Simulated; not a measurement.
# Cs2Sb2F12, r2SCAN: a self-consistent calculation at fixed positions

Program: an electronic-structure code (development build), plane waves with its own PAW datasets. The cell is a stack of two films. It was generated, and needn't be a real material.

## Input

Lengths are in Å, energies in eV and positions fractional. Keys for the starting density, mixing and convergence are left out.

```yaml
crystal:
  lattice:
    - [5.328376, -0.023062, 0.079778]
    - [-0.553684, 5.425792, -0.028982]
    - [0.172479, -0.045707, 11.416449]
  atoms:
    - { symbol: Cs, position: [0.518157, 0.624011, 0.285658] }
    - { symbol: Sb, position: [0.071425, 0.211227, 0.054412] }
    - { symbol: F, position: [0.343838, 0.112554, 0.154784] }
    - { symbol: F, position: [0.289205, 0.523095, 0.012013] }
    - { symbol: F, position: [0.957034, 0.391561, 0.185512] }
    - { symbol: F, position: [0.682169, 0.174943, 0.427988] }
    - { symbol: F, position: [0.854039, 0.901852, 0.122871] }
    - { symbol: F, position: [0.038365, 0.936029, 0.406154] }
    - { symbol: Cs, position: [0.285782, 0.37244, 0.659311] }
    - { symbol: Sb, position: [0.722181, 0.815846, 0.899405] }
    - { symbol: F, position: [0.936036, 0.117065, 0.874218] }
    - { symbol: F, position: [0.726503, 0.082772, 0.564851] }
    - { symbol: F, position: [0.062046, 0.842306, 0.526756] }
    - { symbol: F, position: [0.518958, 0.514505, 0.927857] }
    - { symbol: F, position: [0.852314, 0.618903, 0.77324] }
    - { symbol: F, position: [0.518788, 0.914145, 0.807582] }
kpoints:
  mp_grid: { grid: [4, 4, 2], shift: [0.0, 0.0, 0.5] }
magnetization:
  spin_polarized: false
scf:
  occupations: { method: fermi_dirac }
  lower_state_search: "off"
hamiltonian:
  pseudopotentials: { kind: paw }
  xc: r2scan
basis:
  ecutwfc: 500
```

## Result

- Free energy: -34076.9171 eV per cell, -2129.8073 eV per atom (its zero depends on the PAW datasets)
- Energy extrapolated to zero smearing: -34076.7705 eV per cell
- Valence electrons: 132
- k-points at the start of the run: 16
- Spin: not polarised

Electrons near each atom are the smooth valence density's integral over a sphere (radii in Å: Cs 1.40, Sb 1.40, F 0.96). The spheres may overlap, only waves up to 11 Å⁻¹ are summed, and the values aren't ionic charges.

| Atom | Electrons |
|---|---|
| Cs 1 | 6.68 |
| Sb 2 | 13.40 |
| F 3 | 6.72 |
| F 4 | 6.82 |
| F 5 | 6.77 |
| F 6 | 6.53 |
| F 7 | 6.72 |
| F 8 | 6.56 |
| Cs 9 | 6.67 |
| Sb 10 | 14.53 |
| F 11 | 6.82 |
| F 12 | 6.54 |
| F 13 | 6.59 |
| F 14 | 6.88 |
| F 15 | 6.76 |
| F 16 | 6.95 |

Long-wave Fourier components of the smooth valence density, as the integral over the cell of the density times exp(-iG·r), in electrons:

| h k l | d, Å | Re | Im |
|---|---|---|---|
| 0 0 1 | 11.412 | 26.5 | 3.28 |
| 0 0 2 | 5.706 | 14.4 | 4.56 |
| 0 1 0 | 5.423 | 15.3 | -1.53 |
| 1 0 0 | 5.297 | 12.0 | 14.5 |
| 0 1 -1 | 4.913 | 3.12 | 0.08 |
| 0 1 1 | 4.884 | -22.0 | -1.85 |
| 1 0 1 | 4.859 | -10.2 | -9.46 |
| 1 0 -1 | 4.752 | 12.3 | 6.37 |
| 1 -1 0 | 4.007 | 25.2 | 22.0 |
| 0 1 -2 | 3.946 | 31.2 | -10.2 |
| 1 0 2 | 3.940 | -11.1 | -17.0 |
| 0 1 2 | 3.916 | -10.1 | -3.97 |
| 1 0 -2 | 3.827 | 29.8 | 9.12 |
| 1 -1 1 | 3.814 | 17.7 | 25.6 |

This state isn't known to be the ground state.
